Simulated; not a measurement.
# CdMnPt2DySi2, a composed functional: a self-consistent calculation at fixed positions

Program: an electronic-structure code (development build), plane waves with its own PAW datasets. The cell is a stack of two films. It was generated, and needn't be a real material.

## Input

Lengths are in Å, energies in eV and positions fractional. Keys for the starting density, mixing and convergence are left out.

```yaml
crystal:
  lattice:
    - [3.62693, -0.00828, 0.023662]
    - [-0.00828, 3.610957, 0.001064]
    - [0.060475, 0.002719, 9.319381]
  atoms:
    - { symbol: Cd, position: [0.159428, 0.590002, 0.230882] }
    - { symbol: Mn, position: [0.627821, 0.035797, 0.093921] }
    - { symbol: Pt, position: [0.572607, 0.613944, 0.733905] }
    - { symbol: Pt, position: [0.127846, 0.110803, 0.744114] }
    - { symbol: Dy, position: [0.605792, 0.139834, 0.415317] }
    - { symbol: Si, position: [0.091308, 0.67772, 0.550949] }
    - { symbol: Si, position: [0.594029, 0.096519, 0.880914] }
kpoints:
  mp_grid: { grid: [5, 5, 2], shift: [0.0, 0.5, 0.0] }
magnetization:
  spin_polarized: false
scf:
  occupations: { method: fermi_dirac }
  lower_state_search: standard
hamiltonian:
  pseudopotentials: { kind: paw }
  xc: { exchange: r2scan, correlation: pbesol }
basis:
  ecutwfc: 500
```

## Result

- Free energy: -49189.5974 eV per cell, -7027.0853 eV per atom (its zero depends on the PAW datasets)
- Energy extrapolated to zero smearing: -49189.3800 eV per cell
- Valence electrons: 99
- k-points at the start of the run: 26
- Spin: not polarised

Electrons near each atom are the smooth valence density's integral over a sphere (radii in Å: Cd 1.40, Mn 1.40, Pt 1.40, Dy 1.40, Si 1.40). The spheres may overlap, only waves up to 11 Å⁻¹ are summed, and the values aren't ionic charges.

| Atom | Electrons |
|---|---|
| Cd 1 | 18.92 |
| Mn 2 | 14.54 |
| Pt 3 | 17.78 |
| Pt 4 | 17.83 |
| Dy 5 | 18.01 |
| Si 6 | 3.80 |
| Si 7 | 5.10 |

Long-wave Fourier components of the smooth valence density, as its integral over the cell times exp(-iG·r), in electrons:

| h k l | d, Å | Re | Im |
|---|---|---|---|
| 0 0 1 | 9.319 | -5.05 | 0.94 |
| 0 0 2 | 4.659 | -29.9 | -4.66 |
| 1 0 0 | 3.627 | -13.7 | 0.85 |
| 0 1 0 | 3.611 | 8.41 | -4.70 |
| 1 0 1 | 3.395 | 2.08 | -1.75 |
| 0 1 1 | 3.368 | 3.11 | 8.00 |
| 0 1 -1 | 3.366 | 1.14 | 2.96 |
| 1 0 -1 | 3.365 | 2.77 | -0.08 |
| 0 0 3 | 3.106 | -3.56 | -30.2 |
| 1 0 2 | 2.880 | -14.6 | 16.3 |
| 0 1 2 | 2.855 | 27.3 | -9.31 |
| 0 1 -2 | 2.853 | 8.03 | -13.9 |
| 1 0 -2 | 2.844 | -8.73 | 23.0 |
| 1 -1 0 | 2.565 | -12.7 | 8.80 |

This state isn't known to be the ground state.
